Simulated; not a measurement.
# H8Br8, PBE: a self-consistent calculation at fixed positions

Program: an electronic-structure code (development build), plane waves with its own PAW datasets. The cell is strained, with displaced atoms. It was generated, and needn't be a real material.

## Input

Lengths are in Å, energies in eV and positions fractional. Keys for the starting density, mixing and convergence are left out.

```yaml
crystal:
  lattice:
    - [-5.378754, -5.380741, -0.13443]
    - [5.270573, -5.275912, 0.098349]
    - [0.130938, 0.019667, 6.007886]
  atoms:
    - { symbol: H, position: [0.62793, 0.189169, 0.495026] }
    - { symbol: H, position: [0.129405, 0.695496, 0.497557] }
    - { symbol: H, position: [0.374592, 0.451112, 0.004183] }
    - { symbol: H, position: [0.873191, 0.952799, 0.999495] }
    - { symbol: H, position: [0.192424, 0.131734, 0.002688] }
    - { symbol: H, position: [0.702027, 0.616558, 0.994259] }
    - { symbol: H, position: [0.940364, 0.367406, 0.499928] }
    - { symbol: H, position: [0.446774, 0.877488, 0.506023] }
    - { symbol: Br, position: [0.625809, 0.378084, 0.496078] }
    - { symbol: Br, position: [0.126653, 0.878503, 0.502509] }
    - { symbol: Br, position: [0.878838, 0.130632, 0.995463] }
    - { symbol: Br, position: [0.365217, 0.624908, 0.991204] }
    - { symbol: Br, position: [0.378369, 0.130558, 0.989933] }
    - { symbol: Br, position: [0.867944, 0.623652, 0.99662] }
    - { symbol: Br, position: [0.127399, 0.366449, 0.498302] }
    - { symbol: Br, position: [0.632019, 0.869043, 0.495007] }
kpoints:
  mp_grid: { grid: [3, 3, 3], shift: [0.0, 0.5, 0.0] }
magnetization:
  spin_polarized: false
scf:
  occupations: { method: fermi_dirac }
  lower_state_search: "off"
hamiltonian:
  pseudopotentials: { kind: paw }
  xc: pbe
basis:
  ecutwfc: 420
```

## Result

- Free energy: -22394.7518 eV per cell, -1399.6720 eV per atom (its zero depends on the PAW datasets)
- Energy extrapolated to zero smearing: -22394.7518 eV per cell
- Valence electrons: 64
- k-points at the start of the run: 14
- Spin: not polarised

Electrons near each atom are the smooth valence density's integral over a sphere (radii in Å: H 0.66, Br 1.40). The spheres may overlap, only waves up to 11 Å⁻¹ are summed, and the values aren't ionic charges.

| Atom | Electrons |
|---|---|
| H 1 | 0.71 |
| H 2 | 0.76 |
| H 3 | 0.83 |
| H 4 | 0.80 |
| H 5 | 0.70 |
| H 6 | 0.87 |
| H 7 | 0.70 |
| H 8 | 0.71 |
| Br 9 | 6.23 |
| Br 10 | 6.27 |
| Br 11 | 6.30 |
| Br 12 | 6.34 |
| Br 13 | 6.23 |
| Br 14 | 6.37 |
| Br 15 | 6.22 |
| Br 16 | 6.22 |

Long-wave Fourier components of the smooth valence density, as its integral over the cell times exp(-iG·r), in electrons:

| h k l | d, Å | Re | Im |
|---|---|---|---|
| 1 0 0 | 7.604 | 0.21 | 0.04 |
| 0 1 0 | 7.456 | -0.26 | -0.51 |
| 0 0 1 | 6.003 | 0.01 | 0.64 |
| 1 1 0 | 5.327 | 0.08 | -0.48 |
| 1 -1 0 | 5.320 | 0.74 | 0.10 |
| 1 0 -1 | 4.795 | -0.41 | -0.12 |
| 0 1 1 | 4.737 | -0.53 | -0.11 |
| 1 0 1 | 4.633 | 0.43 | -0.17 |
| 0 1 -1 | 4.617 | -0.40 | -0.32 |
| 1 -1 -1 | 4.071 | 4.24 | 0.00 |
| 1 1 -1 | 3.997 | -0.06 | 0.30 |
| 1 1 1 | 3.973 | 0.02 | 0.49 |
| 1 -1 1 | 3.898 | 4.43 | 0.04 |
| 2 0 0 | 3.802 | -1.22 | 0.04 |

This state isn't known to be the ground state.
